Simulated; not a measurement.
# HgPd, LDA with spin-orbit coupling: a self-consistent calculation at fixed positions

Program: an electronic-structure code (development build), plane waves with its own PAW datasets. The cell is a known structure type with other elements put in, at an estimated volume. It was generated, and needn't be a real material.

## Input

Lengths are in Å, energies in eV and positions fractional. Keys for the starting density, mixing and convergence are left out.

```yaml
crystal:
  lattice:
    - [2.96323859, 0.0, 0.0]
    - [0.0, 2.96323859, 0.0]
    - [0.0, 0.0, 3.81500797]
  atoms:
    - { symbol: Hg, position: [0.0, 0.0, 0.0] }
    - { symbol: Pd, position: [0.5, 0.5, 0.5], spin: 1, spin_axis: [0.0, 0.0, 1.0] }
kpoints:
  mp_grid: { grid: [6, 6, 5], shift: [0.5, 0.5, 0.0] }
magnetization:
  noncollinear: true
  spin_orbit: true
scf:
  occupations: { method: fermi_dirac }
hamiltonian:
  pseudopotentials: { kind: paw_fr }
  xc: lda
basis:
  ecutwfc: 420
```

## Result

- Free energy: -20408.6334 eV per cell, -10204.3167 eV per atom (its zero depends on the PAW datasets)
- Energy extrapolated to zero smearing: -20408.6218 eV per cell
- Valence electrons: 38
- k-points at the start of the run: 18
- Spin: spinor wavefunctions, with every site's spin moment under 0.01 μB

Electrons near each atom are the smooth valence density's integral over a sphere (radii in Å: Hg 1.40, Pd 1.40). The spheres may overlap, only waves up to 11 Å⁻¹ are summed, and the values aren't ionic charges.

| Atom | Electrons |
|---|---|
| Hg 1 | 18.75 |
| Pd 2 | 17.29 |

Long-wave Fourier components of the smooth valence density, as its integral over the cell times exp(-iG·r), in electrons:

| h k l | d, Å | Re | Im |
|---|---|---|---|
| 0 0 1 | 3.815 | 1.08 | 0.00 |
| 0 1 0 | 2.963 | 0.81 | 0.00 |
| 1 0 0 | 2.963 | 0.81 | 0.00 |
| 0 1 1 | 2.340 | 18.7 | 0.00 |
| 0 1 -1 | 2.340 | 18.7 | 0.00 |
| 1 0 1 | 2.340 | 18.7 | 0.00 |
| 1 0 -1 | 2.340 | 18.7 | 0.00 |
| 1 1 0 | 2.095 | 16.2 | 0.00 |
| 1 -1 0 | 2.095 | 16.2 | 0.00 |
| 0 0 2 | 1.907 | 14.0 | 0.00 |
| 1 1 1 | 1.837 | 0.23 | 0.00 |
| 1 1 -1 | 1.837 | 0.23 | 0.00 |
| 1 -1 1 | 1.837 | 0.23 | 0.00 |
| 1 -1 -1 | 1.837 | 0.23 | 0.00 |

This state isn't known to be the ground state.
